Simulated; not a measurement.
# N4Tl3Ta, PBE: a self-consistent calculation at fixed positions

Program: an electronic-structure code (development build), plane waves with its own PAW datasets. The cell is a known structure type with other elements put in, then strained and with its atoms displaced. It was generated, and needn't be a real material.

## Input

Lengths are in Å, energies in eV and positions fractional. Keys for the starting density, mixing and convergence are left out.

```yaml
crystal:
  lattice:
    - [-3.531469, 3.557813, 3.631273]
    - [3.463757, -3.453383, 3.459132]
    - [3.605867, 3.527781, -3.526843]
  atoms:
    - { symbol: "N", position: [0.367517, 0.353311, 0.34689] }
    - { symbol: "N", position: [0.661062, 0.01009, 0.985119] }
    - { symbol: "N", position: [0.945014, 0.992328, 0.607277] }
    - { symbol: "N", position: [0.039815, 0.683596, 0.003389] }
    - { symbol: Tl, position: [0.050726, 0.485051, 0.506882] }
    - { symbol: Tl, position: [0.461427, 0.013826, 0.46621] }
    - { symbol: Tl, position: [0.512922, 0.497376, 0.919963] }
    - { symbol: Ta, position: [0.971321, 0.997479, 0.972515] }
kpoints:
  mp_grid: { grid: [4, 4, 4], shift: [0.0, 0.5, 0.0] }
magnetization:
  spin_polarized: false
scf:
  occupations: { method: fermi_dirac }
  lower_state_search: "off"
hamiltonian:
  pseudopotentials: { kind: paw }
  xc: pbe
basis:
  ecutwfc: 420
```

## Result

- Free energy: -45792.0371 eV per cell, -5724.0046 eV per atom (its zero depends on the PAW datasets)
- Energy extrapolated to zero smearing: -45791.9006 eV per cell
- Valence electrons: 72
- k-points at the start of the run: 32
- Spin: not polarised

Electrons near each atom are the smooth valence density's integral over a sphere (radii in Å: N 1.02, Tl 1.40, Ta 1.40). The spheres may overlap, only waves up to 11 Å⁻¹ are summed, and the values aren't ionic charges.

| Atom | Electrons |
|---|---|
| N 1 | 4.40 |
| N 2 | 4.60 |
| N 3 | 4.41 |
| N 4 | 4.50 |
| Tl 5 | 11.10 |
| Tl 6 | 11.10 |
| Tl 7 | 11.13 |
| Ta 8 | 11.25 |

Long-wave Fourier components of the smooth valence density, as its integral over the cell times exp(-iG·r), in electrons:

| h k l | d, Å | Re | Im |
|---|---|---|---|
| 1 0 0 | 5.086 | 2.49 | -2.07 |
| 0 0 1 | 5.057 | 1.46 | 4.31 |
| 1 0 -1 | 5.054 | 6.10 | 7.26 |
| 0 1 0 | 4.956 | 4.05 | -1.33 |
| 1 -1 0 | 4.950 | 4.16 | 2.42 |
| 0 1 -1 | 4.937 | 4.66 | 7.63 |
| 1 1 -1 | 3.543 | 23.6 | -4.73 |
| 1 -1 1 | 3.541 | 17.6 | 4.66 |
| 1 -1 -1 | 3.534 | 21.3 | -6.12 |
| 1 0 1 | 2.931 | -3.10 | 10.7 |
| 2 0 -1 | 2.930 | -2.56 | -10.7 |
| 1 0 -2 | 2.913 | 3.11 | 13.1 |
| 1 1 0 | 2.912 | 0.00 | 12.0 |
| 2 -1 0 | 2.908 | -3.73 | 6.07 |

This state isn't known to be the ground state.
